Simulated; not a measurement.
# BaTiO3, a composed functional: a self-consistent calculation at fixed positions

Program: an electronic-structure code (development build), plane waves with its own PAW datasets. The cell is strained, with displaced atoms. It was generated, and needn't be a real material.

## Input

Lengths are in Å, energies in eV and positions fractional. Keys for the starting density, mixing and convergence are left out.

```yaml
crystal:
  lattice:
    - [4.079017, -0.023957, 0.009936]
    - [-0.013638, 4.063245, 0.017057]
    - [0.020194, 0.02723, 4.018558]
  atoms:
    - { symbol: Ba, position: [0.010357, 0.024878, 0.00764] }
    - { symbol: Ti, position: [0.488249, 0.454874, 0.486274], spin: 1.0 }
    - { symbol: O, position: [0.510727, 0.479123, 0.990001] }
    - { symbol: O, position: [0.030923, 0.513857, 0.529806] }
    - { symbol: O, position: [0.528984, 0.01006, 0.553165] }
kpoints:
  mp_grid: { grid: [3, 3, 3], shift: [0, 0, 0] }
magnetization:
  spin_polarized: true
scf:
  occupations: { method: cold, width: 0.0179 }
hamiltonian:
  pseudopotentials: { kind: paw }
  xc:
    exchange: pbe
    correlation: pbe
    exx: { coeff: 0.387, omega: 0.17 }
basis:
  ecutwfc: 420
```

## Result

The hybrid ran on the mesh above. Its free energy and density were then corrected to a 5×5×5 mesh, by adding the change that a PBE run showed between the two meshes.

- Free energy: -10165.3710 eV per cell, -2033.0742 eV per atom (its zero depends on the PAW datasets)
- Valence electrons: 40
- k-points at the start of the run: 14
- Spin: collinear, with every site's spin moment under 0.01 μB

Electrons near each atom are the smooth valence density's integral over a sphere (radii in Å: Ba 1.40, Ti 1.40, O 0.95). The spheres may overlap, only waves up to 11 Å⁻¹ are summed, and the values aren't ionic charges.

| Atom | Electrons |
|---|---|
| Ba 1 | 7.41 |
| Ti 2 | 11.63 |
| O 3 | 5.76 |
| O 4 | 5.75 |
| O 5 | 5.76 |

Long-wave Fourier components of the smooth valence density, as its integral over the cell times exp(-iG·r), in electrons:

| h k l | d, Å | Re | Im |
|---|---|---|---|
| 1 0 0 | 4.079 | -8.47 | -0.73 |
| 0 1 0 | 4.063 | -8.17 | -3.83 |
| 0 0 1 | 4.018 | -8.05 | 2.04 |
| 1 -1 0 | 2.892 | 5.37 | -1.01 |
| 1 0 1 | 2.873 | 5.14 | 0.25 |
| 0 1 1 | 2.873 | 5.25 | 1.52 |
| 1 1 0 | 2.865 | 5.30 | 4.36 |
| 1 0 -1 | 2.852 | 5.42 | 1.17 |
| 0 1 -1 | 2.841 | 5.40 | -0.01 |
| 1 -1 -1 | 2.350 | 7.42 | 2.05 |
| 1 1 1 | 2.347 | 6.82 | -6.25 |
| 1 -1 1 | 2.345 | 6.87 | -2.44 |
| 1 1 -1 | 2.319 | 7.37 | -1.87 |
| 2 0 0 | 2.039 | 14.7 | -2.18 |

This state isn't known to be the ground state.
